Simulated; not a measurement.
# In10Ti4, r2SCAN: a self-consistent calculation at fixed positions

Program: an electronic-structure code (development build), plane waves with its own PAW datasets. The cell is strained, with displaced atoms. It was generated, and needn't be a real material.

## Input

Lengths are in Å, energies in eV and positions fractional. Keys for the starting density, mixing and convergence are left out.

```yaml
crystal:
  lattice:
    - [10.079057, 0.081022, 0.063333]
    - [0.081022, 10.22407, -0.096131]
    - [0.018979, -0.028807, 3.112523]
  atoms:
    - { symbol: In, position: [0.993521, 0.505579, 0.888553] }
    - { symbol: In, position: [0.495671, 0.008307, 0.037379] }
    - { symbol: Ti, position: [0.167651, 0.676152, 0.57359] }
    - { symbol: Ti, position: [0.318007, 0.158453, 0.460485] }
    - { symbol: Ti, position: [0.833166, 0.337597, 0.48288] }
    - { symbol: Ti, position: [0.686976, 0.810249, 0.513809] }
    - { symbol: In, position: [0.076953, 0.214941, 0.937083] }
    - { symbol: In, position: [0.788293, 0.052777, 0.05876] }
    - { symbol: In, position: [0.942737, 0.797474, 0.107356] }
    - { symbol: In, position: [0.212689, 0.953078, 0.947605] }
    - { symbol: In, position: [0.554685, 0.287288, 0.013194] }
    - { symbol: In, position: [0.282669, 0.421844, 0.027394] }
    - { symbol: In, position: [0.43966, 0.672061, 0.077526] }
    - { symbol: In, position: [0.699558, 0.579666, 0.062093] }
kpoints:
  mp_grid: { grid: [2, 2, 6], shift: [0.5, 0.0, 0.5] }
magnetization:
  spin_polarized: false
scf:
  occupations: { method: fermi_dirac }
  lower_state_search: "off"
hamiltonian:
  pseudopotentials: { kind: paw }
  xc: r2scan
basis:
  ecutwfc: 500
```

## Result

- Free energy: -66137.1374 eV per cell, -4724.0812 eV per atom (its zero depends on the PAW datasets)
- Energy extrapolated to zero smearing: -66136.9916 eV per cell
- Valence electrons: 178
- k-points at the start of the run: 12
- Spin: not polarised

Electrons near each atom are the smooth valence density's integral over a sphere (radii in Å: In 1.40, Ti 1.40). The spheres may overlap, only waves up to 11 Å⁻¹ are summed, and the values aren't ionic charges.

| Atom | Electrons |
|---|---|
| In 1 | 11.65 |
| In 2 | 11.60 |
| Ti 3 | 10.65 |
| Ti 4 | 10.84 |
| Ti 5 | 10.61 |
| Ti 6 | 10.68 |
| In 7 | 11.53 |
| In 8 | 11.44 |
| In 9 | 11.53 |
| In 10 | 11.53 |
| In 11 | 11.45 |
| In 12 | 11.49 |
| In 13 | 11.46 |
| In 14 | 11.58 |

Long-wave Fourier components of the smooth valence density, as its integral over the cell times exp(-iG·r), in electrons:

| h k l | d, Å | Re | Im |
|---|---|---|---|
| 0 1 0 | 10.222 | -1.23 | -0.39 |
| 1 0 0 | 10.078 | 1.05 | -1.89 |
| 1 1 0 | 7.235 | -15.4 | -0.02 |
| 1 -1 0 | 7.119 | -2.44 | -3.66 |
| 0 2 0 | 5.111 | -5.53 | -6.48 |
| 2 0 0 | 5.039 | -9.54 | -1.15 |
| 1 2 0 | 4.588 | -10.5 | 5.71 |
| 2 1 0 | 4.549 | 2.60 | 0.49 |
| 1 -2 0 | 4.529 | 6.76 | -9.38 |
| 2 -1 0 | 4.491 | -12.0 | 0.75 |
| 2 2 0 | 3.618 | -15.7 | 4.59 |
| 2 -2 0 | 3.560 | -8.36 | 8.06 |
| 0 3 0 | 3.407 | 11.1 | -0.78 |
| 3 0 0 | 3.359 | -2.99 | 0.45 |

This state isn't known to be the ground state.
